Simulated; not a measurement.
# Sr4Li4Sb3Sn, a composed functional: a self-consistent calculation at fixed positions

Program: an electronic-structure code (development build), plane waves with its own PAW datasets. The cell is a crystal's, with a point defect. It was generated, and needn't be a real material.

## Input

Lengths are in Å, energies in eV and positions fractional. Keys for the starting density, mixing and convergence are left out.

```yaml
crystal:
  lattice:
    - [8.351275, 0.294033, 0.095881]
    - [0.176059, 4.905011, 0.060625]
    - [0.100781, 0.106424, 8.466783]
  atoms:
    - { symbol: Sr, position: [0.990001, 0.260922, 0.297009] }
    - { symbol: Sr, position: [0.493579, 0.743965, 0.787355] }
    - { symbol: Sr, position: [0.510863, 0.248183, 0.19634] }
    - { symbol: Sr, position: [0.992895, 0.748164, 0.715399] }
    - { symbol: Li, position: [0.338168, 0.733438, 0.430185] }
    - { symbol: Li, position: [0.152006, 0.256259, 0.925538] }
    - { symbol: Li, position: [0.839079, 0.75867, 0.07656] }
    - { symbol: Li, position: [0.668665, 0.242741, 0.553819] }
    - { symbol: Sb, position: [0.284942, 0.244615, 0.589941] }
    - { symbol: Sn, position: [0.225191, 0.770683, 0.115454] }
    - { symbol: Sb, position: [0.770282, 0.241682, 0.911667] }
    - { symbol: Sb, position: [0.732565, 0.794439, 0.412151] }
kpoints:
  mp_grid: { grid: [2, 4, 2], shift: [0.0, 0.5, 0.5] }
magnetization:
  spin_polarized: false
scf:
  occupations: { method: gaussian, width: 0.08 }
  lower_state_search: "off"
hamiltonian:
  pseudopotentials: { kind: paw }
  xc:
    exchange: { pbe: { weight: 1.0, kappa: 0.842, mu: 0.1334 } }
    correlation: lyp
basis:
  ecutwfc: 420
```

## Result

- Free energy: -39942.2098 eV per cell, -3328.5175 eV per atom (its zero depends on the PAW datasets)
- Energy extrapolated to zero smearing: -39942.1991 eV per cell
- Valence electrons: 111
- k-points at the start of the run: 8
- Spin: not polarised

Electrons near each atom are the smooth valence density's integral over a sphere (radii in Å: Sr 1.40, Li 1.40, Sb 1.40, Sn 1.40). The spheres may overlap, only waves up to 11 Å⁻¹ are summed, and the values aren't ionic charges.

| Atom | Electrons |
|---|---|
| Sr 1 | 8.02 |
| Sr 2 | 8.00 |
| Sr 3 | 8.03 |
| Sr 4 | 8.00 |
| Li 5 | 2.64 |
| Li 6 | 2.57 |
| Li 7 | 2.62 |
| Li 8 | 2.68 |
| Sb 9 | 13.19 |
| Sn 10 | 12.30 |
| Sb 11 | 13.22 |
| Sb 12 | 13.24 |

Long-wave Fourier components of the smooth valence density, as its integral over the cell times exp(-iG·r), in electrons:

| h k l | d, Å | Re | Im |
|---|---|---|---|
| 0 0 1 | 8.463 | -1.74 | -1.02 |
| 1 0 0 | 8.334 | -0.51 | 2.52 |
| 1 0 1 | 6.005 | 2.99 | 0.49 |
| 1 0 -1 | 5.874 | 2.90 | 2.58 |
| 0 1 0 | 4.895 | 5.02 | -1.41 |
| 1 1 0 | 4.357 | 0.15 | 3.81 |
| 0 1 1 | 4.281 | 2.62 | -3.64 |
| 0 0 2 | 4.232 | 0.19 | -0.30 |
| 0 1 -1 | 4.194 | -5.13 | 0.31 |
| 2 0 0 | 4.167 | -20.8 | 3.01 |
| 1 -1 0 | 4.096 | -0.92 | 1.13 |
| 1 1 1 | 3.926 | 29.4 | -4.29 |
| 1 1 -1 | 3.823 | 27.5 | -1.46 |
| 1 0 2 | 3.807 | -33.7 | 5.99 |

This state isn't known to be the ground state.
